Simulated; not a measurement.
# Sb2FeDy6, PBE: a self-consistent calculation at fixed positions

Program: an electronic-structure code (development build), plane waves with its own PAW datasets. The cell is strained, with displaced atoms. It was generated, and needn't be a real material.

## Input

Lengths are in Å, energies in eV and positions fractional. Keys for the starting density, mixing and convergence are left out.

```yaml
crystal:
  lattice:
    - [4.06429, 7.066372, 0.046116]
    - [-3.958642, 7.005376, 0.0051]
    - [0.020921, 0.015083, 4.074689]
  atoms:
    - { symbol: Sb, position: [0.345663, 0.339896, 0.007175] }
    - { symbol: Sb, position: [0.690795, 0.663377, 0.972215] }
    - { symbol: Fe, position: [0.977408, 0.991047, 0.555475] }
    - { symbol: Dy, position: [0.6097, 0.413596, 0.542425] }
    - { symbol: Dy, position: [0.382444, 0.988061, 0.49709] }
    - { symbol: Dy, position: [0.017015, 0.606594, 0.49462] }
    - { symbol: Dy, position: [0.230375, 0.753338, 0.015051] }
    - { symbol: Dy, position: [0.772929, 0.002267, 0.009728] }
    - { symbol: Dy, position: [0.00069, 0.245115, 0.992476] }
kpoints:
  mp_grid: { grid: [3, 3, 5], shift: [0.5, 0.0, 0.0] }
magnetization:
  spin_polarized: false
scf:
  occupations: { method: fermi_dirac }
  lower_state_search: "off"
hamiltonian:
  pseudopotentials: { kind: paw }
  xc: pbe
basis:
  ecutwfc: 420
```

## Result

- Free energy: -81064.7756 eV per cell, -9007.1973 eV per atom (its zero depends on the PAW datasets)
- Energy extrapolated to zero smearing: -81062.6220 eV per cell
- Valence electrons: 166
- k-points at the start of the run: 23
- Spin: not polarised

Electrons near each atom are the smooth valence density's integral over a sphere (radii in Å: Sb 1.40, Fe 1.40, Dy 1.40). The spheres may overlap, only waves up to 11 Å⁻¹ are summed, and the values aren't ionic charges.

| Atom | Electrons |
|---|---|
| Sb 1 | 13.30 |
| Sb 2 | 13.32 |
| Fe 3 | 15.79 |
| Dy 4 | 17.94 |
| Dy 5 | 17.89 |
| Dy 6 | 17.98 |
| Dy 7 | 18.07 |
| Dy 8 | 18.13 |
| Dy 9 | 18.00 |

Long-wave Fourier components of the smooth valence density, as its integral over the cell times exp(-iG·r), in electrons:

| h k l | d, Å | Re | Im |
|---|---|---|---|
| 1 1 0 | 7.035 | 15.2 | 3.22 |
| 1 0 0 | 7.014 | 16.0 | 0.85 |
| 0 1 0 | 6.924 | 8.23 | 3.98 |
| 2 1 0 | 4.076 | 3.82 | 11.9 |
| 0 0 1 | 4.074 | 9.93 | 7.60 |
| 1 2 0 | 4.023 | -0.63 | -3.10 |
| 1 -1 0 | 4.011 | 2.95 | -4.87 |
| 1 0 1 | 3.542 | -2.01 | 2.67 |
| 1 1 1 | 3.537 | 4.50 | 8.78 |
| 0 1 -1 | 3.520 | -1.00 | -3.39 |
| 2 2 0 | 3.518 | 1.19 | 9.71 |
| 1 1 -1 | 3.515 | -2.14 | -3.43 |
| 2 0 0 | 3.507 | 5.57 | 3.74 |
| 1 0 -1 | 3.504 | 9.33 | 0.46 |

This state isn't known to be the ground state.
